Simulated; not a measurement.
# CaTiO3, a composed functional: a self-consistent calculation at fixed positions

Program: an electronic-structure code (development build), plane waves with its own PAW datasets. The cell is strained, with displaced atoms. It was generated, and needn't be a real material.

## Input

Lengths are in Å, energies in eV and positions fractional. Keys for the starting density, mixing and convergence are left out.

```yaml
crystal:
  lattice:
    - [3.779057, -0.00956, 0.047543]
    - [-0.00956, 3.914881, 0.057855]
    - [0.047543, 0.057855, 4.001535]
  atoms:
    - { symbol: Ca, position: [0.983317, 0.976236, 0.011055], spin: 0.0 }
    - { symbol: Ti, position: [0.511765, 0.505561, 0.490062], spin: 1.0 }
    - { symbol: O, position: [0.989893, 0.498807, 0.495882], spin: 0.0 }
    - { symbol: O, position: [0.481437, 0.005349, 0.492789], spin: 0.0 }
    - { symbol: O, position: [0.506394, 0.49827, 0.992772], spin: 0.0 }
kpoints:
  mp_grid: { grid: [3, 3, 3], shift: [0, 0, 0] }
magnetization:
  spin_polarized: true
scf:
  occupations: { method: fermi_dirac, width: 0.0223 }
hamiltonian:
  pseudopotentials: { kind: paw }
  xc:
    exchange: pbe
    correlation: pbe
    exx: { coeff: 0.163, omega: 0.331 }
basis:
  ecutwfc: 420
```

## Result

The hybrid ran on the mesh above. Its free energy and density were then corrected to a 5×5×5 mesh, by adding the change that a PBE run showed between the two meshes.

- Free energy: -6026.4680 eV per cell, -1205.2936 eV per atom (its zero depends on the PAW datasets)
- Valence electrons: 40
- k-points at the start of the run: 14
- Spin: collinear, with every site's spin moment under 0.01 μB

Electrons near each atom are the smooth valence density's integral over a sphere (radii in Å: Ca 1.40, Ti 1.40, O 0.95). The spheres may overlap, only waves up to 11 Å⁻¹ are summed, and the values aren't ionic charges.

| Atom | Electrons |
|---|---|
| Ca 1 | 8.31 |
| Ti 2 | 12.12 |
| O 3 | 5.80 |
| O 4 | 5.75 |
| O 5 | 5.73 |

Long-wave Fourier components of the smooth valence density, as the integral over the cell of the density times exp(-iG·r), in electrons:

| h k l | d, Å | Re | Im |
|---|---|---|---|
| 0 0 1 | 3.999 | -6.97 | -1.16 |
| 0 1 0 | 3.914 | -7.00 | 1.05 |
| 1 0 0 | 3.778 | -6.83 | 1.26 |
| 0 1 1 | 2.839 | 7.71 | 0.46 |
| 1 0 1 | 2.781 | 7.54 | 0.38 |
| 0 1 -1 | 2.757 | 7.39 | 0.89 |
| 1 -1 0 | 2.726 | 7.49 | -1.60 |
| 1 0 -1 | 2.713 | 7.29 | 0.49 |
| 1 1 0 | 2.711 | 7.23 | -0.22 |
| 1 1 1 | 2.284 | 9.42 | 1.93 |
| 1 -1 -1 | 2.255 | 9.37 | 0.81 |
| 1 -1 1 | 2.249 | 9.25 | 0.36 |
| 1 1 -1 | 2.205 | 8.96 | 2.26 |
| 0 0 2 | 2.000 | 17.4 | 0.81 |

This state isn't known to be the ground state. A hybrid can settle in a wrong state on a partly filled d or f shell, so these values are doubtful.
